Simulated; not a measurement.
# Cu2Ga2S4, PBE: a self-consistent calculation at fixed positions

Program: an electronic-structure code (development build), plane waves with its own PAW datasets. The cell is a slab in vacuum. It was generated, and needn't be a real material.

## Input

Lengths are in Å, energies in eV and positions fractional. Keys for the starting density, mixing and convergence are left out.

```yaml
crystal:
  lattice:
    - [6.590311, 0.0, 0.0]
    - [2.281362, 4.973796, 0.0]
    - [0.0, 0.0, 12.750764]
  atoms:
    - { symbol: Cu, position: [0.273058, 0.870506, 0.300419] }
    - { symbol: Cu, position: [0.543356, 0.706279, 0.024127] }
    - { symbol: Ga, position: [0.132225, 0.437611, 0.113429] }
    - { symbol: Ga, position: [0.756826, 0.089249, 0.211151] }
    - { symbol: S, position: [0.863005, 0.292376, 0.066463] }
    - { symbol: S, position: [0.2176, 0.618599, 0.022978] }
    - { symbol: S, position: [0.038134, 0.720194, 0.270782] }
    - { symbol: S, position: [0.453958, 0.038597, 0.133324] }
kpoints:
  mp_grid: { grid: [3, 4, 1], shift: [0.0, 0.0, 0.0] }
magnetization:
  spin_polarized: false
scf:
  occupations: { method: fermi_dirac }
  lower_state_search: "off"
hamiltonian:
  pseudopotentials: { kind: paw }
  xc: pbe
basis:
  ecutwfc: 420
```

## Result

- Free energy: -24422.0914 eV per cell, -3052.7614 eV per atom (its zero depends on the PAW datasets)
- Energy extrapolated to zero smearing: -24422.0597 eV per cell
- Valence electrons: 88
- k-points at the start of the run: 7
- Spin: not polarised

Electrons near each atom are the smooth valence density's integral over a sphere (radii in Å: Cu 1.40, Ga 1.40, S 1.32). The spheres may overlap, only waves up to 11 Å⁻¹ are summed, and the values aren't ionic charges.

| Atom | Electrons |
|---|---|
| Cu 1 | 18.36 |
| Cu 2 | 18.45 |
| Ga 3 | 13.05 |
| Ga 4 | 12.01 |
| S 5 | 5.28 |
| S 6 | 5.92 |
| S 7 | 5.51 |
| S 8 | 5.40 |

Long-wave Fourier components of the smooth valence density, as its integral over the cell times exp(-iG·r), in electrons:

| h k l | d, Å | Re | Im |
|---|---|---|---|
| 0 0 1 | 12.751 | 39.4 | -54.1 |
| 0 0 2 | 6.375 | -3.09 | -20.8 |
| 1 0 0 | 5.990 | -6.68 | -13.4 |
| 1 0 1 | 5.422 | -21.0 | 0.98 |
| 1 0 -1 | 5.422 | 1.70 | 7.24 |
| 1 1 0 | 4.981 | 7.58 | -11.9 |
| 0 1 0 | 4.974 | 5.07 | 20.8 |
| 1 1 1 | 4.640 | -7.72 | -14.8 |
| 1 1 -1 | 4.640 | -7.24 | 0.76 |
| 0 1 1 | 4.634 | -6.66 | -8.43 |
| 0 1 -1 | 4.634 | -22.8 | 19.4 |
| 1 0 2 | 4.366 | -4.95 | 5.16 |
| 1 0 -2 | 4.366 | -21.8 | 7.17 |
| 0 0 3 | 4.250 | 18.5 | -2.94 |

This state isn't known to be the ground state.
